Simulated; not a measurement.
# Sn2Nb6, PBE: a self-consistent calculation at fixed positions

Program: an electronic-structure code (development build), plane waves with its own PAW datasets. The cell matches entry 1538263 of the Crystallography Open Database, at 1.008 times its volume per atom.

## Input

Lengths are in Å, energies in eV and positions fractional. Keys for the starting density, mixing and convergence are left out.

```yaml
crystal:
  lattice:
    - [5.286635, 0.0, 0.0]
    - [0.0, 5.286635, 0.0]
    - [0.0, 0.0, 5.286635]
  atoms:
    - { symbol: Sn, position: [0.0, 0.0, 0.0] }
    - { symbol: Sn, position: [0.5, 0.5, 0.5] }
    - { symbol: Nb, position: [0.25, 0.0, 0.5] }
    - { symbol: Nb, position: [0.5, 0.75, 0.0] }
    - { symbol: Nb, position: [0.75, 0.0, 0.5] }
    - { symbol: Nb, position: [0.5, 0.25, 0.0] }
    - { symbol: Nb, position: [0.0, 0.5, 0.75] }
    - { symbol: Nb, position: [0.0, 0.5, 0.25] }
kpoints:
  mp_grid: { grid: [4, 4, 4], shift: [0.0, 0.0, 0.0] }
magnetization:
  spin_polarized: false
scf:
  occupations: { method: fermi_dirac }
  lower_state_search: "off"
hamiltonian:
  pseudopotentials: { kind: paw }
  xc: pbe
basis:
  ecutwfc: 420
```

## Result

- Free energy: -39363.6894 eV per cell, -4920.4612 eV per atom (its zero depends on the PAW datasets)
- Energy extrapolated to zero smearing: -39363.5333 eV per cell
- Valence electrons: 106
- k-points at the start of the run: 10
- Spin: not polarised

Electrons near each atom are the smooth valence density's integral over a sphere (radii in Å: Sn 1.40, Nb 1.40). The spheres may overlap, only waves up to 11 Å⁻¹ are summed, and the values aren't ionic charges.

| Atom | Electrons |
|---|---|
| Sn 1 | 12.61 |
| Sn 2 | 12.61 |
| Nb 3 | 11.45 |
| Nb 4 | 11.45 |
| Nb 5 | 11.45 |
| Nb 6 | 11.45 |
| Nb 7 | 11.45 |
| Nb 8 | 11.45 |

Long-wave Fourier components of the smooth valence density, as its integral over the cell times exp(-iG·r), in electrons:

| h k l | d, Å | Re | Im |
|---|---|---|---|
| 0 1 1 | 3.738 | 2.46 | 0.00 |
| 0 1 -1 | 3.738 | 2.46 | 0.00 |
| 1 0 1 | 3.738 | 2.46 | 0.00 |
| 1 0 -1 | 3.738 | 2.46 | 0.00 |
| 1 1 0 | 3.738 | 2.46 | 0.00 |
| 1 -1 0 | 3.738 | 2.46 | 0.00 |
| 0 0 2 | 2.643 | 26.1 | 0.00 |
| 0 2 0 | 2.643 | 26.1 | 0.00 |
| 2 0 0 | 2.643 | 26.1 | 0.00 |
| 0 1 2 | 2.364 | 19.6 | 0.00 |
| 0 1 -2 | 2.364 | 19.6 | 0.00 |
| 0 2 1 | 2.364 | -19.6 | 0.00 |
| 0 2 -1 | 2.364 | -19.6 | 0.00 |
| 1 0 2 | 2.364 | -19.6 | 0.00 |

This state isn't known to be the ground state.
